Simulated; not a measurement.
# Au4Br4, PBE: a self-consistent calculation at fixed positions

Program: an electronic-structure code (development build), plane waves with its own PAW datasets. The cell matches entry 1510609 of the Crystallography Open Database, at 0.970 times its volume per atom.

## Input

Lengths are in Å, energies in eV and positions fractional. Keys for the starting density, mixing and convergence are left out.

```yaml
crystal:
  lattice:
    - [-3.435096, 3.435096, 4.579468]
    - [3.435096, -3.435096, 4.579468]
    - [3.435096, 3.435096, -4.579468]
  atoms:
    - { symbol: Au, position: [0.0, 0.0, 0.0] }
    - { symbol: Au, position: [0.0, 0.5, 0.0] }
    - { symbol: Au, position: [0.5, 0.0, 0.5] }
    - { symbol: Au, position: [0.0, 0.0, 0.5] }
    - { symbol: Br, position: [0.43, 0.18, 0.25] }
    - { symbol: Br, position: [0.18, 0.43, 0.75] }
    - { symbol: Br, position: [0.57, 0.82, 0.75] }
    - { symbol: Br, position: [0.82, 0.57, 0.25] }
kpoints:
  mp_grid: { grid: [4, 4, 4], shift: [0.0, 0.0, 0.0] }
magnetization:
  spin_polarized: false
scf:
  occupations: { method: fermi_dirac }
  lower_state_search: "off"
hamiltonian:
  pseudopotentials: { kind: paw }
  xc: pbe
basis:
  ecutwfc: 420
```

## Result

- Free energy: -63730.5822 eV per cell, -7966.3228 eV per atom (its zero depends on the PAW datasets)
- Energy extrapolated to zero smearing: -63730.5822 eV per cell
- Valence electrons: 104
- k-points at the start of the run: 13
- Spin: not polarised

Electrons near each atom are the smooth valence density's integral over a sphere (radii in Å: Au 1.40, Br 1.40). The spheres may overlap, only waves up to 11 Å⁻¹ are summed, and the values aren't ionic charges.

| Atom | Electrons |
|---|---|
| Au 1 | 17.89 |
| Au 2 | 17.89 |
| Au 3 | 17.89 |
| Au 4 | 17.89 |
| Br 5 | 6.26 |
| Br 6 | 6.26 |
| Br 7 | 6.26 |
| Br 8 | 6.26 |

Long-wave Fourier components of the smooth valence density, as its integral over the cell times exp(-iG·r), in electrons:

| h k l | d, Å | Re | Im |
|---|---|---|---|
| 0 1 0 | 5.496 | 27.4 | 0.00 |
| 0 1 -1 | 5.496 | -27.4 | 0.00 |
| 1 0 0 | 5.496 | 27.4 | 0.00 |
| 1 0 -1 | 5.496 | 27.4 | 0.00 |
| 1 -1 1 | 3.435 | -13.8 | 0.00 |
| 1 -1 -1 | 3.435 | 13.8 | 0.00 |
| 0 2 -1 | 3.332 | 10.2 | 0.00 |
| 1 1 0 | 3.332 | -10.2 | 0.00 |
| 1 1 -2 | 3.332 | 10.2 | 0.00 |
| 2 0 -1 | 3.332 | -10.2 | 0.00 |
| 0 1 1 | 2.913 | -25.2 | 0.00 |
| 0 1 -2 | 2.913 | 25.2 | 0.00 |
| 1 0 1 | 2.913 | 25.2 | 0.00 |
| 1 0 -2 | 2.913 | 25.2 | 0.00 |

This state isn't known to be the ground state.
